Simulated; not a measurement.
# O2GaLi, a composed functional: a self-consistent calculation at fixed positions

Program: an electronic-structure code (development build), plane waves with its own PAW datasets. The cell matches entry 1541860 of the Crystallography Open Database, at 0.985 times its volume per atom.

## Input

Lengths are in Å, energies in eV and positions fractional. Keys for the starting density, mixing and convergence are left out.

```yaml
crystal:
  lattice:
    - [2.896285, 0.0, 0.0]
    - [-1.448143, 2.508257, 0.0]
    - [-1.448143, 0.836086, 4.797131]
  atoms:
    - { symbol: O, position: [0.2417, 0.7583, 0.7251] }
    - { symbol: O, position: [0.7583, 0.2417, 0.2749] }
    - { symbol: Ga, position: [0.5, 0.5, 0.5] }
    - { symbol: Li, position: [0.0, 0.0, 0.0] }
kpoints:
  mp_grid: { grid: [7, 7, 4], shift: [0.0, 0.0, 0.0] }
magnetization:
  spin_polarized: false
scf:
  occupations: { method: fermi_dirac }
  lower_state_search: "off"
hamiltonian:
  pseudopotentials: { kind: paw }
  xc: { exchange: r2scan, correlation: pbe }
basis:
  ecutwfc: 500
```

## Result

- Free energy: -5135.8534 eV per cell, -1283.9633 eV per atom (its zero depends on the PAW datasets)
- Energy extrapolated to zero smearing: -5135.8534 eV per cell
- Valence electrons: 28
- k-points at the start of the run: 60
- Spin: not polarised

Electrons near each atom are the smooth valence density's integral over a sphere (radii in Å: O 0.95, Ga 1.40, Li 1.40). The spheres may overlap, only waves up to 11 Å⁻¹ are summed, and the values aren't ionic charges.

| Atom | Electrons |
|---|---|
| O 1 | 5.82 |
| O 2 | 5.82 |
| Ga 3 | 13.02 |
| Li 4 | 3.31 |

Long-wave Fourier components of the smooth valence density, as its integral over the cell times exp(-iG·r), in electrons:

| h k l | d, Å | Re | Im |
|---|---|---|---|
| 0 0 1 | 4.797 | -10.2 | 0.00 |
| 0 1 0 | 2.471 | -5.99 | 0.00 |
| 1 0 0 | 2.471 | -5.99 | 0.00 |
| 1 -1 -1 | 2.471 | -5.99 | 0.00 |
| 0 0 2 | 2.399 | 2.39 | 0.00 |
| 1 -1 0 | 2.369 | 2.03 | 0.00 |
| 0 1 1 | 2.369 | 2.03 | 0.00 |
| 1 0 -1 | 2.369 | 2.03 | 0.00 |
| 0 1 -1 | 2.058 | 14.9 | 0.00 |
| 1 0 1 | 2.058 | 14.9 | 0.00 |
| 1 -1 -2 | 2.058 | 14.9 | 0.00 |
| 0 1 2 | 1.891 | -3.82 | 0.00 |
| 1 0 -2 | 1.891 | -3.82 | 0.00 |
| 1 -1 1 | 1.891 | -3.82 | 0.00 |

This state isn't known to be the ground state.
